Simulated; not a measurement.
# Mo5C4Gd3, r2SCAN: a self-consistent calculation at fixed positions

Program: an electronic-structure code (development build), plane waves with its own PAW datasets. The system is an isolated atom, molecule or cluster in a periodic box.

## Input

Lengths are in Å, energies in eV and positions fractional. Keys for the starting density, mixing and convergence are left out.

```yaml
crystal:
  lattice:
    - [14.460291, 0.0, 0.0]
    - [0.0, 16.881928, 0.0]
    - [0.0, 0.0, 16.285125]
  atoms:
    - { symbol: Mo, position: [0.523464338, 0.545198683, 0.516908445] }
    - { symbol: C, position: [0.563805483, 0.430886166, 0.489636681] }
    - { symbol: C, position: [0.386634549, 0.542290153, 0.487046481] }
    - { symbol: C, position: [0.518098367, 0.50923564, 0.644274612] }
    - { symbol: C, position: [0.532941584, 0.665625055, 0.527849476] }
    - { symbol: Mo, position: [0.407304867, 0.668826452, 0.492426498] }
    - { symbol: Mo, position: [0.520560154, 0.639133554, 0.656689894] }
    - { symbol: Mo, position: [0.392040568, 0.558353797, 0.365846344] }
    - { symbol: Mo, position: [0.613365451, 0.331173548, 0.435086599] }
    - { symbol: Gd, position: [0.516123774, 0.374424435, 0.61585573] }
    - { symbol: Gd, position: [0.394936996, 0.403699007, 0.457346928] }
    - { symbol: Gd, position: [0.60129006, 0.486937226, 0.343310106] }
kpoints:
  mp_grid: { grid: [1, 1, 1], shift: [0.0, 0.0, 0.0] }
magnetization:
  spin_polarized: false
scf:
  occupations: { method: gaussian, width: 0.0274 }
hamiltonian:
  pseudopotentials: { kind: paw }
  xc: r2scan
basis:
  ecutwfc: 500
```

## Result

- Free energy: -53833.4350 eV per cell, -4486.1196 eV per atom (its zero depends on the PAW datasets)
- Energy extrapolated to zero smearing: -53833.4350 eV per cell
- Valence electrons: 140
- k-points at the start of the run: 1
- Spin: not polarised

Electrons near each atom are the smooth valence density's integral over a sphere (radii in Å: Mo 1.40, C 1.06, Gd 1.40). The spheres may overlap, only waves up to 11 Å⁻¹ are summed, and the values aren't ionic charges.

| Atom | Electrons |
|---|---|
| Mo 1 | 13.08 |
| C 2 | 3.84 |
| C 3 | 3.89 |
| C 4 | 3.55 |
| C 5 | 3.86 |
| Mo 6 | 12.78 |
| Mo 7 | 12.45 |
| Mo 8 | 12.60 |
| Mo 9 | 12.50 |
| Gd 10 | 16.00 |
| Gd 11 | 15.97 |
| Gd 12 | 15.85 |

Long-wave Fourier components of the smooth valence density, as its integral over the cell times exp(-iG·r), in electrons:

| h k l | d, Å | Re | Im |
|---|---|---|---|
| 0 1 0 | 16.882 | -106 | -1.42 |
| 0 0 1 | 16.285 | -111 | -7.79 |
| 1 0 0 | 14.460 | -119 | -1.65 |
| 0 1 1 | 11.721 | 76.4 | 13.4 |
| 0 1 -1 | 11.721 | 88.4 | -7.84 |
| 1 1 0 | 10.982 | 102 | 1.35 |
| 1 -1 0 | 10.982 | 78.0 | 2.14 |
| 1 0 1 | 10.813 | 92.8 | 5.44 |
| 1 0 -1 | 10.813 | 94.5 | 4.29 |
| 1 1 1 | 9.105 | -74.5 | -14.9 |
| 1 1 -1 | 9.105 | -85.3 | 4.08 |
| 1 -1 1 | 9.105 | -63.8 | -2.71 |
| 1 -1 -1 | 9.105 | -55.6 | -4.23 |
| 0 2 0 | 8.441 | 34.7 | 3.53 |

This state isn't known to be the ground state.
